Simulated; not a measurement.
# CeHg, PBE: a self-consistent calculation at fixed positions

Program: an electronic-structure code (development build), plane waves with its own PAW datasets. The cell is a known structure type with other elements put in, at an estimated volume. It was generated, and needn't be a real material.

## Input

Lengths are in Å, energies in eV and positions fractional. Keys for the starting density, mixing and convergence are left out.

```yaml
crystal:
  lattice:
    - [0.0, 3.114168, 3.114168]
    - [3.114168, 0.0, 3.114168]
    - [3.114168, 3.114168, 0.0]
  atoms:
    - { symbol: Ce, position: [0.0, 0.0, 0.0] }
    - { symbol: Hg, position: [0.5, 0.5, 0.5] }
kpoints:
  mp_grid: { grid: [5, 5, 5], shift: [0.0, 0.0, 0.0] }
magnetization:
  spin_polarized: false
scf:
  occupations: { method: fermi_dirac, width: 0.013 }
  lower_state_search: "off"
hamiltonian:
  pseudopotentials: { kind: paw }
  xc: pbe
basis:
  ecutwfc: 420
```

## Result

- Free energy: -20388.9215 eV per cell, -10194.4607 eV per atom (its zero depends on the PAW datasets)
- Energy extrapolated to zero smearing: -20388.9149 eV per cell
- Valence electrons: 32
- k-points at the start of the run: 10
- Spin: not polarised

Electrons near each atom are the smooth valence density's integral over a sphere (radii in Å: Ce 1.40, Hg 1.40). The spheres may overlap, only waves up to 11 Å⁻¹ are summed, and the values aren't ionic charges.

| Atom | Electrons |
|---|---|
| Ce 1 | 9.28 |
| Hg 2 | 18.73 |

Long-wave Fourier components of the smooth valence density, as its integral over the cell times exp(-iG·r), in electrons:

| h k l | d, Å | Re | Im |
|---|---|---|---|
| 0 0 1 | 3.596 | -8.34 | 0.00 |
| 0 1 0 | 3.596 | -8.34 | 0.00 |
| 1 0 0 | 3.596 | -8.34 | 0.00 |
| 1 1 1 | 3.596 | -8.34 | 0.00 |
| 0 1 1 | 3.114 | 17.6 | 0.00 |
| 1 0 1 | 3.114 | 17.6 | 0.00 |
| 1 1 0 | 3.114 | 17.6 | 0.00 |
| 0 1 -1 | 2.202 | 11.1 | 0.00 |
| 1 0 -1 | 2.202 | 11.1 | 0.00 |
| 1 1 2 | 2.202 | 11.1 | 0.00 |
| 1 2 1 | 2.202 | 11.1 | 0.00 |
| 1 -1 0 | 2.202 | 11.1 | 0.00 |
| 2 1 1 | 2.202 | 11.1 | 0.00 |
| 1 1 -1 | 1.878 | -5.77 | 0.00 |

This state isn't known to be the ground state.
